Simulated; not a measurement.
# Sb4Zr4Pd4, r2SCAN: a self-consistent calculation at fixed positions

Program: an electronic-structure code (development build), plane waves with its own PAW datasets. The cell is strained, with displaced atoms. It was generated, and needn't be a real material.

## Input

Lengths are in Å, energies in eV and positions fractional. Keys for the starting density, mixing and convergence are left out.

```yaml
crystal:
  lattice:
    - [6.700187, -0.004318, -0.008553]
    - [-0.002718, 4.202262, -0.000906]
    - [-0.009878, -0.001663, 7.679051]
  atoms:
    - { symbol: Sb, position: [0.23981, 0.272944, 0.103838] }
    - { symbol: Sb, position: [0.23289, 0.744065, 0.602164] }
    - { symbol: Sb, position: [0.757861, 0.27092, 0.39204] }
    - { symbol: Sb, position: [0.751366, 0.736233, 0.885265] }
    - { symbol: Zr, position: [0.518891, 0.258484, 0.691135] }
    - { symbol: Zr, position: [0.989647, 0.752235, 0.184672] }
    - { symbol: Zr, position: [0.026771, 0.242892, 0.798181] }
    - { symbol: Zr, position: [0.474338, 0.744483, 0.30229] }
    - { symbol: Pd, position: [0.671302, 0.22375, 0.067784] }
    - { symbol: Pd, position: [0.853504, 0.730077, 0.56118] }
    - { symbol: Pd, position: [0.146751, 0.260067, 0.423699] }
    - { symbol: Pd, position: [0.326708, 0.708844, 0.9187] }
kpoints:
  mp_grid: { grid: [3, 4, 3], shift: [0.5, 0.5, 0.5] }
magnetization:
  spin_polarized: false
scf:
  occupations: { method: gaussian, width: 0.0993 }
  lower_state_search: "off"
hamiltonian:
  pseudopotentials: { kind: paw }
  xc: r2scan
basis:
  ecutwfc: 500
```

## Result

- Free energy: -70727.2243 eV per cell, -5893.9354 eV per atom (its zero depends on the PAW datasets)
- Energy extrapolated to zero smearing: -70727.2145 eV per cell
- Valence electrons: 180
- k-points at the start of the run: 18
- Spin: not polarised

Electrons near each atom are the smooth valence density's integral over a sphere (radii in Å: Sb 1.40, Zr 1.40, Pd 1.40). The spheres may overlap, only waves up to 11 Å⁻¹ are summed, and the values aren't ionic charges.

| Atom | Electrons |
|---|---|
| Sb 1 | 13.67 |
| Sb 2 | 13.66 |
| Sb 3 | 13.63 |
| Sb 4 | 13.56 |
| Zr 5 | 10.05 |
| Zr 6 | 10.16 |
| Zr 7 | 10.15 |
| Zr 8 | 10.04 |
| Pd 9 | 17.62 |
| Pd 10 | 17.77 |
| Pd 11 | 17.74 |
| Pd 12 | 17.71 |

Long-wave Fourier components of the smooth valence density, as its integral over the cell times exp(-iG·r), in electrons:

| h k l | d, Å | Re | Im |
|---|---|---|---|
| 0 0 1 | 7.679 | -0.82 | 0.40 |
| 1 0 0 | 6.700 | 7.53 | -1.50 |
| 1 0 -1 | 5.055 | -19.0 | 0.49 |
| 1 0 1 | 5.042 | -16.8 | -1.39 |
| 0 1 0 | 4.202 | -8.73 | -0.19 |
| 0 0 2 | 3.840 | 20.4 | 1.83 |
| 0 1 -1 | 3.687 | 22.4 | 0.96 |
| 0 1 1 | 3.686 | -20.0 | -2.70 |
| 1 -1 0 | 3.562 | -2.31 | 3.42 |
| 1 1 0 | 3.558 | 2.05 | 4.24 |
| 2 0 0 | 3.350 | -33.9 | -3.17 |
| 1 0 -2 | 3.335 | 5.80 | 3.17 |
| 1 0 2 | 3.328 | 1.35 | 0.59 |
| 1 -1 -1 | 3.233 | -7.82 | 4.62 |

This state isn't known to be the ground state.
